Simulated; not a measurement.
# Sm2Ni2Al8, a composed functional: a self-consistent calculation at fixed positions

Program: an electronic-structure code (development build), plane waves with its own PAW datasets. The cell is a crystal's, with a point defect. It was generated, and needn't be a real material.

## Input

Lengths are in Å, energies in eV and positions fractional. Keys for the starting density, mixing and convergence are left out.

```yaml
crystal:
  lattice:
    - [4.154999, 0.031807, 0.054067]
    - [2.016982, -7.876707, 0.201004]
    - [-0.087278, 0.147599, -6.76949]
  atoms:
    - { symbol: Sm, position: [0.385761, 0.23534, 0.755992] }
    - { symbol: Sm, position: [0.612315, 0.768583, 0.252905] }
    - { symbol: Ni, position: [0.742313, 0.54827, 0.751218] }
    - { symbol: Al, position: [0.286298, 0.455777, 0.255904] }
    - { symbol: Al, position: [0.1898, 0.623058, 0.949921] }
    - { symbol: Al, position: [0.795388, 0.377674, 0.446859] }
    - { symbol: Al, position: [0.811436, 0.380179, 0.05254] }
    - { symbol: Ni, position: [0.199574, 0.624621, 0.54726] }
    - { symbol: Al, position: [0.577906, 0.839919, 0.749044] }
    - { symbol: Al, position: [0.418739, 0.152757, 0.250189] }
    - { symbol: Al, position: [0.988291, 0.005658, 0.001796] }
    - { symbol: Al, position: [0.995138, 0.00726, 0.495039] }
kpoints:
  mp_grid: { grid: [5, 3, 3], shift: [0.0, 0.5, 0.5] }
magnetization:
  spin_polarized: false
scf:
  occupations: { method: fermi_dirac }
  lower_state_search: standard
hamiltonian:
  pseudopotentials: { kind: paw }
  xc: { exchange: r2scan, correlation: pbesol }
basis:
  ecutwfc: 500
```

## Result

- Free energy: -32570.5245 eV per cell, -2714.2104 eV per atom (its zero depends on the PAW datasets)
- Energy extrapolated to zero smearing: -32570.3444 eV per cell
- Valence electrons: 92
- k-points at the start of the run: 23
- Spin: not polarised

Electrons near each atom are the smooth valence density's integral over a sphere (radii in Å: Sm 1.40, Ni 1.38, Al 1.40). The spheres may overlap, only waves up to 11 Å⁻¹ are summed, and the values aren't ionic charges.

| Atom | Electrons |
|---|---|
| Sm 1 | 13.74 |
| Sm 2 | 13.76 |
| Ni 3 | 17.88 |
| Al 4 | 2.66 |
| Al 5 | 2.21 |
| Al 6 | 2.25 |
| Al 7 | 2.29 |
| Ni 8 | 17.57 |
| Al 9 | 2.03 |
| Al 10 | 2.12 |
| Al 11 | 1.92 |
| Al 12 | 1.90 |

Long-wave Fourier components of the smooth valence density, as its integral over the cell times exp(-iG·r), in electrons:

| h k l | d, Å | Re | Im |
|---|---|---|---|
| 0 1 0 | 7.886 | -25.8 | 14.9 |
| 0 0 1 | 6.763 | -13.8 | 18.9 |
| 0 1 -1 | 5.249 | -2.51 | 6.79 |
| 0 1 1 | 5.025 | 21.9 | -27.6 |
| 1 0 0 | 4.033 | -11.4 | 0.71 |
| 1 1 0 | 4.001 | -11.2 | -0.92 |
| 0 2 0 | 3.943 | -5.92 | -21.8 |
| 1 1 -1 | 3.500 | -4.00 | -9.65 |
| 1 0 -1 | 3.486 | -5.43 | 11.5 |
| 0 2 -1 | 3.474 | -16.6 | 1.92 |
| 1 0 1 | 3.442 | -2.78 | 13.1 |
| 1 1 1 | 3.389 | -8.21 | -13.2 |
| 0 0 2 | 3.381 | -20.7 | -6.17 |
| 0 2 1 | 3.343 | 16.0 | 23.7 |

This state isn't known to be the ground state.
